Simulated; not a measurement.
# Sb3Zr4Pd4, r2SCAN: a self-consistent calculation at fixed positions

Program: an electronic-structure code (development build), plane waves with its own PAW datasets. The cell is a crystal's, with a point defect. It was generated, and needn't be a real material.

## Input

Lengths are in Å, energies in eV and positions fractional. Keys for the starting density, mixing and convergence are left out.

```yaml
crystal:
  lattice:
    - [6.623195, 0.001142, 0.000356]
    - [0.000719, 4.164458, 0.002418]
    - [0.000411, 0.004437, 7.648954]
  atoms:
    - { symbol: Sb, position: [0.245937, 0.201562, 0.113614] }
    - { symbol: Sb, position: [0.22037, 0.743566, 0.59598] }
    - { symbol: Sb, position: [0.734385, 0.259658, 0.321686] }
    - { symbol: Zr, position: [0.499117, 0.193652, 0.697863] }
    - { symbol: Zr, position: [0.972458, 0.799082, 0.214264] }
    - { symbol: Zr, position: [0.074612, 0.207799, 0.786696] }
    - { symbol: Zr, position: [0.449038, 0.834861, 0.311446] }
    - { symbol: Pd, position: [0.641476, 0.324815, 0.026774] }
    - { symbol: Pd, position: [0.851557, 0.720297, 0.594143] }
    - { symbol: Pd, position: [0.161337, 0.312655, 0.437506] }
    - { symbol: Pd, position: [0.347884, 0.796874, 0.966729] }
kpoints:
  mp_grid: { grid: [3, 4, 3], shift: [0.5, 0.0, 0.5] }
magnetization:
  spin_polarized: false
scf:
  occupations: { method: fermi_dirac }
  lower_state_search: "off"
hamiltonian:
  pseudopotentials: { kind: paw }
  xc: r2scan
basis:
  ecutwfc: 500
```

## Result

- Free energy: -64219.2393 eV per cell, -5838.1127 eV per atom (its zero depends on the PAW datasets)
- Energy extrapolated to zero smearing: -64219.1446 eV per cell
- Valence electrons: 165
- k-points at the start of the run: 19
- Spin: not polarised

Electrons near each atom are the smooth valence density's integral over a sphere (radii in Å: Sb 1.40, Zr 1.40, Pd 1.40). The spheres may overlap, only waves up to 11 Å⁻¹ are summed, and the values aren't ionic charges.

| Atom | Electrons |
|---|---|
| Sb 1 | 14.08 |
| Sb 2 | 14.04 |
| Sb 3 | 13.66 |
| Zr 4 | 10.03 |
| Zr 5 | 10.20 |
| Zr 6 | 10.23 |
| Zr 7 | 10.39 |
| Pd 8 | 17.48 |
| Pd 9 | 17.42 |
| Pd 10 | 17.97 |
| Pd 11 | 17.89 |

Long-wave Fourier components of the smooth valence density, as its integral over the cell times exp(-iG·r), in electrons:

| h k l | d, Å | Re | Im |
|---|---|---|---|
| 0 0 1 | 7.649 | -5.92 | -9.63 |
| 1 0 0 | 6.623 | -0.65 | -20.5 |
| 1 0 1 | 5.007 | -18.9 | -0.20 |
| 1 0 -1 | 5.007 | -29.6 | -5.27 |
| 0 1 0 | 4.165 | 3.38 | -9.44 |
| 0 0 2 | 3.825 | 14.0 | -13.2 |
| 0 1 1 | 3.659 | -6.16 | -11.1 |
| 0 1 -1 | 3.656 | 18.7 | -9.73 |
| 1 1 0 | 3.526 | 1.86 | -4.99 |
| 1 -1 0 | 3.525 | -11.2 | -15.6 |
| 1 0 2 | 3.312 | -5.30 | -17.2 |
| 1 0 -2 | 3.312 | -8.32 | -5.51 |
| 2 0 0 | 3.312 | -22.4 | -4.61 |
| 1 1 1 | 3.203 | 19.0 | -16.0 |

This state isn't known to be the ground state.
